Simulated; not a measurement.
# O2Rb2Hg, r2SCAN: a self-consistent calculation at fixed positions

Program: an electronic-structure code (development build), plane waves with its own PAW datasets. The cell is strained, with displaced atoms. It was generated, and needn't be a real material.

## Input

Lengths are in Å, energies in eV and positions fractional. Keys for the starting density, mixing and convergence are left out.

```yaml
crystal:
  lattice:
    - [-0.040454, 4.127161, -0.139157]
    - [4.179435, -0.040454, 0.007597]
    - [2.05644, 2.282413, -7.183093]
  atoms:
    - { symbol: O, position: [0.061748, 0.130201, 0.731733] }
    - { symbol: O, position: [0.894299, 0.83317, 0.291551] }
    - { symbol: Rb, position: [0.365278, 0.29225, 0.324813] }
    - { symbol: Rb, position: [0.66952, 0.692098, 0.648486] }
    - { symbol: Hg, position: [0.988905, 0.011067, 0.980742] }
kpoints:
  mp_grid: { grid: [5, 5, 3], shift: [0.5, 0.5, 0.5] }
magnetization:
  spin_polarized: false
scf:
  occupations: { method: fermi_dirac }
  lower_state_search: "off"
hamiltonian:
  pseudopotentials: { kind: paw }
  xc: r2scan
basis:
  ecutwfc: 500
```

## Result

- Free energy: -21520.6176 eV per cell, -4304.1235 eV per atom (its zero depends on the PAW datasets)
- Energy extrapolated to zero smearing: -21520.6176 eV per cell
- Valence electrons: 50
- k-points at the start of the run: 38
- Spin: not polarised

Electrons near each atom are the smooth valence density's integral over a sphere (radii in Å: O 0.95, Rb 1.40, Hg 1.40). The spheres may overlap, only waves up to 11 Å⁻¹ are summed, and the values aren't ionic charges.

| Atom | Electrons |
|---|---|
| O 1 | 5.73 |
| O 2 | 5.52 |
| Rb 3 | 7.49 |
| Rb 4 | 7.51 |
| Hg 5 | 18.97 |

Long-wave Fourier components of the smooth valence density, as the integral over the cell of the density times exp(-iG·r), in electrons:

| h k l | d, Å | Re | Im |
|---|---|---|---|
| 0 0 1 | 7.105 | 7.80 | 1.57 |
| 1 0 1 | 4.030 | 13.9 | 3.14 |
| 0 1 0 | 4.012 | 17.8 | -0.45 |
| 0 1 1 | 4.006 | 15.1 | 0.08 |
| 1 0 0 | 3.888 | 17.5 | 2.99 |
| 0 0 2 | 3.553 | -0.29 | 3.97 |
| 1 0 2 | 3.217 | 12.1 | 4.59 |
| 0 1 -1 | 3.138 | 13.0 | -4.29 |
| 0 1 2 | 3.130 | 13.3 | 4.28 |
| 1 0 -1 | 3.010 | 14.9 | -3.46 |
| 1 -1 0 | 2.962 | 28.2 | 0.67 |
| 1 1 1 | 2.906 | 28.3 | 3.16 |
| 1 -1 1 | 2.784 | 0.74 | 3.67 |
| 1 1 2 | 2.733 | 3.85 | 1.98 |

This state isn't known to be the ground state.
